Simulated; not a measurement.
# Si3Mg3La3, LDA: a self-consistent calculation at fixed positions

Program: an electronic-structure code (development build), plane waves with its own PAW datasets. The cell is a known structure type with other elements put in, at an estimated volume, with no exact symmetry. It was generated, and needn't be a real material.

## Input

Lengths are in Å, energies in eV and positions fractional. Keys for the starting density, mixing and convergence are left out.

```yaml
crystal:
  lattice:
    - [3.68263972, 6.32909399, -0.01465165]
    - [-3.66931004, 6.32139895, 0.04379908]
    - [-0.03541257, 0.0101951, 4.44218044]
  atoms:
    - { symbol: Si, position: [0.663106, 0.653517, 0.482506] }
    - { symbol: Si, position: [0.348855, 0.317662, 0.533227] }
    - { symbol: Mg, position: [0.758512, 0.246958, 0.491355] }
    - { symbol: Mg, position: [0.248891, 0.991448, 0.49437] }
    - { symbol: Mg, position: [0.001524, 0.749375, 0.497688] }
    - { symbol: Si, position: [0.997141, 0.003105, 0.995344] }
    - { symbol: La, position: [0.421535, 0.581612, 0.016961] }
    - { symbol: La, position: [0.578669, 0.995982, 0.003802] }
    - { symbol: La, position: [0.993605, 0.447557, 0.995501] }
kpoints:
  mp_grid: { grid: [3, 3, 4], shift: [0.5, 0.0, 0.0] }
magnetization:
  spin_polarized: false
scf:
  occupations: { method: fermi_dirac }
  lower_state_search: "off"
hamiltonian:
  pseudopotentials: { kind: paw }
  xc: lda
basis:
  ecutwfc: 420
```

## Result

- Free energy: -25763.4533 eV per cell, -2862.6059 eV per atom (its zero depends on the PAW datasets)
- Energy extrapolated to zero smearing: -25763.3371 eV per cell
- Valence electrons: 75
- k-points at the start of the run: 19
- Spin: not polarised

Electrons near each atom are the smooth valence density's integral over a sphere (radii in Å: Si 1.40, Mg 1.40, La 1.40). The spheres may overlap, only waves up to 11 Å⁻¹ are summed, and the values aren't ionic charges.

| Atom | Electrons |
|---|---|
| Si 1 | 3.35 |
| Si 2 | 3.29 |
| Mg 3 | 9.06 |
| Mg 4 | 9.04 |
| Mg 5 | 9.05 |
| Si 6 | 3.20 |
| La 7 | 8.31 |
| La 8 | 8.30 |
| La 9 | 8.29 |

Long-wave Fourier components of the smooth valence density, as its integral over the cell times exp(-iG·r), in electrons:

| h k l | d, Å | Re | Im |
|---|---|---|---|
| 1 0 0 | 6.362 | 2.67 | 0.44 |
| 0 1 0 | 6.350 | 2.16 | 1.80 |
| 1 1 0 | 6.325 | 2.84 | 0.16 |
| 0 0 1 | 4.442 | -7.19 | -1.25 |
| 1 -1 0 | 3.676 | -9.75 | -6.41 |
| 0 1 1 | 3.667 | -8.15 | 0.66 |
| 1 0 -1 | 3.662 | -9.01 | -0.32 |
| 2 1 0 | 3.661 | -8.16 | 5.85 |
| 1 2 0 | 3.654 | -6.92 | -6.26 |
| 1 1 1 | 3.643 | -9.92 | -0.34 |
| 1 1 -1 | 3.627 | -8.72 | 1.83 |
| 1 0 1 | 3.623 | -8.17 | 0.83 |
| 0 1 -1 | 3.612 | -9.24 | 0.72 |
| 2 0 0 | 3.181 | 2.20 | 1.01 |

This state isn't known to be the ground state.
